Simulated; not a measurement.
# Se4La2RbMo, PBE with spin-orbit coupling: a self-consistent calculation at fixed positions

Program: an electronic-structure code (development build), plane waves with its own PAW datasets. The cell is a crystal's, with a point defect. It was generated, and needn't be a real material.

## Input

Lengths are in Å, energies in eV and positions fractional. Keys for the starting density, mixing and convergence are left out.

```yaml
crystal:
  lattice:
    - [6.29708, 3.6644, -0.097064]
    - [-2.117995, 3.697255, 0.018558]
    - [1.995919, 1.20016, 7.683527]
  atoms:
    - { symbol: Se, position: [0.260837, 0.518934, 0.698266] }
    - { symbol: Se, position: [0.738148, 0.018222, 0.731184] }
    - { symbol: Se, position: [0.254079, 0.052849, 0.305827] }
    - { symbol: Se, position: [0.748736, 0.48151, 0.260535] }
    - { symbol: La, position: [0.996342, 0.516137, 0.478661] }
    - { symbol: La, position: [0.481143, 0.965901, 0.505727] }
    - { symbol: Rb, position: [0.983807, 0.004679, 0.996136] }
    - { symbol: Mo, position: [0.521391, 0.488247, 0.981858], spin: 2, spin_axis: [0.86423, 0.50292, -0.01332] }
kpoints:
  mp_grid: { grid: [3, 4, 3], shift: [0.0, 0.5, 0.0] }
magnetization:
  noncollinear: true
  spin_orbit: true
scf:
  occupations: { method: fermi_dirac }
hamiltonian:
  pseudopotentials: { kind: paw_fr }
  xc: pbe
basis:
  ecutwfc: 420
```

## Result

- Free energy: -42620.1253 eV per cell, -5327.5157 eV per atom (its zero depends on the PAW datasets)
- Energy extrapolated to zero smearing: -42620.1052 eV per cell
- Valence electrons: 109
- k-points at the start of the run: 36
- Spin: spinor wavefunctions
- Total spin moment of the cell: about (3.4, 1.8, 3.0) μB

Electrons near each atom are the smooth valence density's integral over a sphere (radii in Å: Se 1.40, La 1.40, Rb 1.40, Mo 1.40). The spheres may overlap, only waves up to 11 Å⁻¹ are summed, and the values aren't ionic charges. The spin moments are the program's own, under a smooth weight round each atom that overlaps its neighbours', so an atom can show some of a neighbour's spin and they needn't add up to the total.

| Atom | Electrons | Spin moment (x, y, z), μB |
|---|---|---|
| Se 1 | 15.18 | 0.01, 0.00, 0.01 |
| Se 2 | 15.07 | 0.02, 0.01, 0.02 |
| Se 3 | 15.21 | 0.01, 0.01, 0.01 |
| Se 4 | 15.10 | 0.00, 0.00, 0.00 |
| La 5 | 8.22 | 0.04, 0.02, 0.03 |
| La 6 | 8.34 | 0.02, 0.01, 0.02 |
| Rb 7 | 7.51 | 0.00, 0.00, 0.00 |
| Mo 8 | 12.15 | 2.03, 1.10, 1.83 |

Long-wave Fourier components of the smooth valence density, as its integral over the cell times exp(-iG·r), in electrons:

| h k l | d, Å | Re | Im |
|---|---|---|---|
| 0 0 1 | 7.714 | -10.7 | 0.80 |
| 1 0 0 | 7.001 | -7.27 | 1.60 |
| 1 0 1 | 6.092 | -3.78 | 5.97 |
| 1 0 -1 | 4.589 | -3.76 | 12.8 |
| 0 1 0 | 4.261 | -4.91 | -4.69 |
| 1 0 2 | 3.861 | -0.69 | -3.30 |
| 0 0 2 | 3.857 | -18.4 | 2.75 |
| 0 1 1 | 3.744 | -9.78 | 0.46 |
| 0 1 -1 | 3.716 | 0.50 | -3.19 |
| 1 1 0 | 3.646 | 4.01 | -0.93 |
| 1 -1 0 | 3.633 | 2.99 | -0.95 |
| 2 0 1 | 3.583 | 14.6 | -2.54 |
| 1 1 1 | 3.509 | -21.2 | 7.32 |
| 2 0 0 | 3.500 | -24.4 | 0.34 |

This state isn't known to be the ground state.
